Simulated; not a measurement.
# Fe2K2S4, r2SCAN: a self-consistent calculation at fixed positions

Program: an electronic-structure code (development build), plane waves with its own PAW datasets. The cell matches entry 1008340 of the Crystallography Open Database, at 0.978 times its volume per atom.

## Input

Lengths are in Å, energies in eV and positions fractional. Keys for the starting density, mixing and convergence are left out.

```yaml
crystal:
  lattice:
    - [3.48821709, 5.55940803, 0.0]
    - [3.48821709, -5.55940803, 0.0]
    - [2.11556297, 0.0, -4.91228122]
  atoms:
    - { symbol: Fe, position: [0.999, 0.001, 0.75] }
    - { symbol: Fe, position: [0.001, 0.999, 0.25] }
    - { symbol: K, position: [0.35, 0.65, 0.75] }
    - { symbol: K, position: [0.65, 0.35, 0.25] }
    - { symbol: S, position: [0.313, 0.083, 0.878] }
    - { symbol: S, position: [0.917, 0.687, 0.622] }
    - { symbol: S, position: [0.687, 0.917, 0.122] }
    - { symbol: S, position: [0.083, 0.313, 0.378] }
kpoints:
  mp_grid: { grid: [3, 3, 4], shift: [0.0, 0.0, 0.5] }
magnetization:
  spin_polarized: true
scf:
  occupations: { method: gaussian, width: 0.0138 }
hamiltonian:
  pseudopotentials: { kind: paw }
  xc: r2scan
basis:
  ecutwfc: 500
```

## Result

- Free energy: -15688.1281 eV per cell, -1961.0160 eV per atom (its zero depends on the PAW datasets)
- Energy extrapolated to zero smearing: -15688.1281 eV per cell
- Valence electrons: 74
- k-points at the start of the run: 18 (the crystal's symmetry wasn't imposed)
- Spin: collinear
- Total spin moment of the cell: about 0.0 μB

Electrons near each atom are the smooth valence density's integral over a sphere (radii in Å: Fe 1.40, K 1.40, S 1.32). The spheres may overlap, only waves up to 11 Å⁻¹ are summed, and the values aren't ionic charges. The spin moments are the program's own, from other spheres that don't overlap.

| Atom | Electrons | Spin moment, μB |
|---|---|---|
| Fe 1 | 15.84 | 3.21 |
| Fe 2 | 15.84 | -3.21 |
| K 3 | 7.84 | 0.00 |
| K 4 | 7.84 | 0.00 |
| S 5 | 5.42 | 0.02 |
| S 6 | 5.42 | 0.02 |
| S 7 | 5.42 | -0.02 |
| S 8 | 5.42 | -0.02 |

Long-wave Fourier components of the smooth valence density, as its integral over the cell times exp(-iG·r), in electrons:

| h k l | d, Å | Re | Im |
|---|---|---|---|
| 1 -1 0 | 5.559 | 26.3 | 0.00 |
| 0 1 0 | 5.552 | 24.4 | 0.00 |
| 1 0 0 | 5.552 | 24.4 | 0.00 |
| 0 1 1 | 4.529 | -5.37 | 0.00 |
| 1 0 1 | 4.529 | 5.37 | 0.00 |
| 1 -1 1 | 3.681 | -1.74 | 0.00 |
| 1 -1 -1 | 3.681 | 1.74 | 0.00 |
| 1 -2 0 | 3.208 | 31.3 | 0.00 |
| 2 -1 0 | 3.208 | 31.3 | 0.00 |
| 1 1 0 | 3.204 | 24.9 | 0.00 |
| 0 1 -1 | 3.178 | 15.5 | 0.00 |
| 1 0 -1 | 3.178 | -15.5 | 0.00 |
| 1 -2 -1 | 2.969 | 1.24 | 0.00 |
| 2 -1 1 | 2.969 | -1.24 | 0.00 |

This state isn't known to be the ground state.
